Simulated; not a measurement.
# AuAg3, r2SCAN: a self-consistent calculation at fixed positions

Program: an electronic-structure code (development build), plane waves with its own PAW datasets. The cell is a known structure type with other elements put in, then strained and with its atoms displaced. It was generated, and needn't be a real material.

## Input

Lengths are in Å, energies in eV and positions fractional. Keys for the starting density, mixing and convergence are left out.

```yaml
crystal:
  lattice:
    - [4.029282, -0.001788, 0.001433]
    - [-0.001788, 4.024742, 0.002827]
    - [0.001433, 0.002827, 4.032809]
  atoms:
    - { symbol: Au, position: [0.994304, 0.99517, 0.016559] }
    - { symbol: Ag, position: [0.004417, 0.465772, 0.507951] }
    - { symbol: Ag, position: [0.506299, 0.020556, 0.500011] }
    - { symbol: Ag, position: [0.503298, 0.501953, 0.004908] }
kpoints:
  mp_grid: { grid: [5, 5, 5], shift: [0.0, 0.0, 0.5] }
magnetization:
  spin_polarized: false
scf:
  occupations: { method: methfessel_paxton, width: 0.0379 }
  lower_state_search: "off"
hamiltonian:
  pseudopotentials: { kind: paw }
  xc: r2scan
basis:
  ecutwfc: 500
```

## Result

- Free energy: -35975.3444 eV per cell, -8993.8361 eV per atom (its zero depends on the PAW datasets)
- Energy extrapolated to zero smearing: -35975.3444 eV per cell
- Valence electrons: 76
- k-points at the start of the run: 63
- Spin: not polarised

Electrons near each atom are the smooth valence density's integral over a sphere (radii in Å: Au 1.40, Ag 1.40). The spheres may overlap, only waves up to 11 Å⁻¹ are summed, and the values aren't ionic charges.

| Atom | Electrons |
|---|---|
| Au 1 | 17.96 |
| Ag 2 | 18.22 |
| Ag 3 | 18.22 |
| Ag 4 | 18.19 |

Long-wave Fourier components of the smooth valence density, as its integral over the cell times exp(-iG·r), in electrons:

| h k l | d, Å | Re | Im |
|---|---|---|---|
| 0 0 1 | 4.033 | -0.63 | -1.21 |
| 1 0 0 | 4.029 | -0.56 | 1.00 |
| 0 1 0 | 4.025 | -0.35 | -4.51 |
| 1 0 1 | 2.851 | -0.95 | 0.33 |
| 0 1 1 | 2.851 | -1.05 | 3.28 |
| 1 0 -1 | 2.849 | -1.09 | 0.69 |
| 1 -1 0 | 2.849 | -0.57 | 1.78 |
| 0 1 -1 | 2.847 | -1.39 | 6.03 |
| 1 1 0 | 2.846 | -0.62 | 0.13 |
| 1 -1 -1 | 2.327 | 38.8 | 0.17 |
| 1 1 1 | 2.327 | 38.8 | -1.29 |
| 1 -1 1 | 2.326 | 38.5 | -3.27 |
| 1 1 -1 | 2.324 | 38.5 | 2.15 |
| 0 0 2 | 2.016 | 32.4 | -2.85 |

This state isn't known to be the ground state.
